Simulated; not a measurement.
# NaP, a composed functional: a self-consistent calculation at fixed positions

Program: an electronic-structure code (development build), plane waves with its own PAW datasets. The cell is a known structure type with other elements put in, at an estimated volume, with no exact symmetry. It was generated, and needn't be a real material.

## Input

Lengths are in Å, energies in eV and positions fractional. Keys for the starting density, mixing and convergence are left out.

```yaml
crystal:
  lattice:
    - [0.00209151, 2.67948675, 2.65706141]
    - [2.6649885, 0.01107587, 2.64807704]
    - [2.66173048, 2.66724536, 0.0143329]
  atoms:
    - { symbol: Na, position: [0.980701, 0.012669, 0.005593] }
    - { symbol: P, position: [0.483701, 0.509704, 0.496309] }
kpoints:
  mp_grid: { grid: [6, 6, 6], shift: [0.0, 0.5, 0.5] }
magnetization:
  spin_polarized: false
scf:
  occupations: { method: fermi_dirac }
  lower_state_search: "off"
hamiltonian:
  pseudopotentials: { kind: paw }
  xc: { exchange: { b88: 0.18, pbe: 0.82 }, correlation: lda }
basis:
  ecutwfc: 420
```

## Result

- Free energy: -2268.7900 eV per cell, -1134.3950 eV per atom (its zero depends on the PAW datasets)
- Energy extrapolated to zero smearing: -2268.7544 eV per cell
- Valence electrons: 14
- k-points at the start of the run: 108
- Spin: not polarised

Electrons near each atom are the smooth valence density's integral over a sphere (radii in Å: Na 1.40, P 1.39). The spheres may overlap, only waves up to 11 Å⁻¹ are summed, and the values aren't ionic charges.

| Atom | Electrons |
|---|---|
| Na 1 | 8.60 |
| P 2 | 4.18 |

Long-wave Fourier components of the smooth valence density, as the integral over the cell of the density times exp(-iG·r), in electrons:

| h k l | d, Å | Re | Im |
|---|---|---|---|
| 1 1 1 | 3.080 | 4.87 | -0.08 |
| 1 0 0 | 3.077 | 4.83 | 0.62 |
| 0 1 0 | 3.063 | 4.85 | -0.42 |
| 0 0 1 | 3.058 | 4.87 | -0.28 |
| 1 0 1 | 2.668 | 7.57 | 0.71 |
| 0 1 1 | 2.662 | 7.56 | -0.77 |
| 1 1 0 | 2.645 | 7.54 | 0.31 |
| 2 1 1 | 1.887 | 5.22 | 0.68 |
| 1 -1 0 | 1.885 | 5.16 | 1.04 |
| 1 1 2 | 1.884 | 5.26 | -0.13 |
| 1 2 1 | 1.878 | 5.23 | -0.37 |
| 1 0 -1 | 1.875 | 5.18 | 0.80 |
| 0 1 -1 | 1.870 | 5.21 | -0.24 |
| 2 1 2 | 1.611 | 4.44 | 0.42 |

This state isn't known to be the ground state.
